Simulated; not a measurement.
# Cl2, PBE: a self-consistent calculation at fixed positions

Program: an electronic-structure code (development build), plane waves with its own PAW datasets. The system is an isolated atom, molecule or cluster in a periodic box.

## Input

Lengths are in Å, energies in eV and positions fractional. Keys for the starting density, mixing and convergence are left out.

```yaml
crystal:
  lattice:
    - [8.967463, 0.0, 0.0]
    - [0.0, 6.501631, 0.0]
    - [0.0, 0.0, 7.409716]
  atoms:
    - { symbol: Cl, position: [0.188495, 0.530578, 0.969781] }
    - { symbol: Cl, position: [0.910915, 0.48434, 0.146612] }
kpoints:
  mp_grid: { grid: [1, 1, 1], shift: [0.0, 0.0, 0.0] }
magnetization:
  spin_polarized: false
scf:
  occupations: { method: fermi_dirac }
  lower_state_search: "off"
hamiltonian:
  pseudopotentials: { kind: paw }
  xc: pbe
basis:
  ecutwfc: 420
```

## Result

- Free energy: -2156.9087 eV per cell, -1078.4544 eV per atom (its zero depends on the PAW datasets)
- Energy extrapolated to zero smearing: -2156.8027 eV per cell
- Valence electrons: 14
- k-points at the start of the run: 1
- Spin: not polarised

Electrons near each atom are the smooth valence density's integral over a sphere (radii in Å: Cl 1.28). The spheres may overlap, only waves up to 11 Å⁻¹ are summed, and the values aren't ionic charges.

| Atom | Electrons |
|---|---|
| Cl 1 | 5.82 |
| Cl 2 | 5.82 |

Long-wave Fourier components of the smooth valence density, as its integral over the cell times exp(-iG·r), in electrons:

| h k l | d, Å | Re | Im |
|---|---|---|---|
| 1 0 0 | 8.967 | 7.94 | -2.57 |
| 0 0 1 | 7.410 | 9.82 | -3.76 |
| 0 1 0 | 6.502 | -11.7 | 0.55 |
| 1 0 1 | 5.712 | 8.37 | -6.75 |
| 1 0 -1 | 5.712 | 1.71 | 0.09 |
| 1 1 0 | 5.264 | -5.45 | 2.05 |
| 1 -1 0 | 5.264 | -7.92 | 2.15 |
| 0 1 1 | 4.887 | -8.82 | 3.86 |
| 0 1 -1 | 4.887 | -7.66 | -2.53 |
| 2 0 0 | 4.484 | -1.37 | 0.99 |
| 1 1 1 | 4.291 | -6.47 | 5.72 |
| 1 1 -1 | 4.291 | -0.04 | 0.00 |
| 1 -1 1 | 4.291 | -7.65 | 5.59 |
| 1 -1 -1 | 4.291 | -2.82 | -0.28 |

This state isn't known to be the ground state.
